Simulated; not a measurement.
# S4Bi4Cl4, a composed functional: a self-consistent calculation at fixed positions

Program: an electronic-structure code (development build), plane waves with its own PAW datasets. The cell is a slab in vacuum. It was generated, and needn't be a real material.

## Input

Lengths are in Å, energies in eV and positions fractional. Keys for the starting density, mixing and convergence are left out.

```yaml
crystal:
  lattice:
    - [3.97546, 0.0, 0.0]
    - [-0.129198, -7.421085, 0.0]
    - [0.0, 0.0, 18.207428]
  atoms:
    - { symbol: S, position: [0.236397, 0.814428, 0.116044] }
    - { symbol: S, position: [0.750459, 0.66816, 0.402242] }
    - { symbol: S, position: [0.239112, 0.307998, 0.459648] }
    - { symbol: S, position: [0.741657, 0.170412, 0.172238] }
    - { symbol: Bi, position: [0.269485, 0.142328, 0.070105] }
    - { symbol: Bi, position: [0.720852, 0.34622, 0.357961] }
    - { symbol: Bi, position: [0.238704, 0.626187, 0.508823] }
    - { symbol: Bi, position: [0.733845, 0.860186, 0.22422] }
    - { symbol: Cl, position: [0.234669, 0.500866, 0.255147] }
    - { symbol: Cl, position: [0.746188, 0.963406, 0.544194] }
    - { symbol: Cl, position: [0.217177, 0.009842, 0.322233] }
    - { symbol: Cl, position: [0.720327, 0.490698, 0.036748] }
kpoints:
  mp_grid: { grid: [5, 3, 1], shift: [0.5, 0.0, 0.0] }
magnetization:
  spin_polarized: false
scf:
  occupations: { method: fermi_dirac }
  lower_state_search: "off"
hamiltonian:
  pseudopotentials: { kind: paw }
  xc:
    exchange: { pbe: { weight: 1.0, kappa: 0.456, mu: 0.1463 } }
    correlation: lda
basis:
  ecutwfc: 420
```

## Result

- Free energy: -57347.1746 eV per cell, -4778.9312 eV per atom (its zero depends on the PAW datasets)
- Energy extrapolated to zero smearing: -57347.1689 eV per cell
- Valence electrons: 112
- k-points at the start of the run: 8
- Spin: not polarised

Electrons near each atom are the smooth valence density's integral over a sphere (radii in Å: S 1.32, Bi 1.40, Cl 1.28). The spheres may overlap, only waves up to 11 Å⁻¹ are summed, and the values aren't ionic charges.

| Atom | Electrons |
|---|---|
| S 1 | 5.23 |
| S 2 | 5.25 |
| S 3 | 5.31 |
| S 4 | 5.31 |
| Bi 5 | 12.63 |
| Bi 6 | 12.67 |
| Bi 7 | 12.62 |
| Bi 8 | 12.66 |
| Cl 9 | 6.16 |
| Cl 10 | 6.09 |
| Cl 11 | 6.19 |
| Cl 12 | 6.09 |

Long-wave Fourier components of the smooth valence density, as the integral over the cell of the density times exp(-iG·r), in electrons:

| h k l | d, Å | Re | Im |
|---|---|---|---|
| 0 0 1 | 18.207 | -14.7 | -57.9 |
| 0 0 2 | 9.104 | 11.6 | -6.07 |
| 0 1 0 | 7.421 | -0.13 | -0.91 |
| 0 1 1 | 6.872 | 10.3 | -13.0 |
| 0 1 -1 | 6.872 | 17.2 | -4.91 |
| 0 0 3 | 6.069 | -6.93 | -8.47 |
| 0 1 2 | 5.752 | -4.76 | -20.1 |
| 0 1 -2 | 5.752 | -17.4 | 14.6 |
| 0 1 3 | 4.698 | -22.9 | -11.6 |
| 0 1 -3 | 4.698 | 12.5 | -24.1 |
| 0 0 4 | 4.552 | 9.95 | -16.3 |
| 1 0 0 | 3.975 | -2.50 | -0.06 |
| 1 0 1 | 3.883 | 4.33 | -0.14 |
| 1 0 -1 | 3.883 | -8.51 | -3.46 |

This state isn't known to be the ground state.
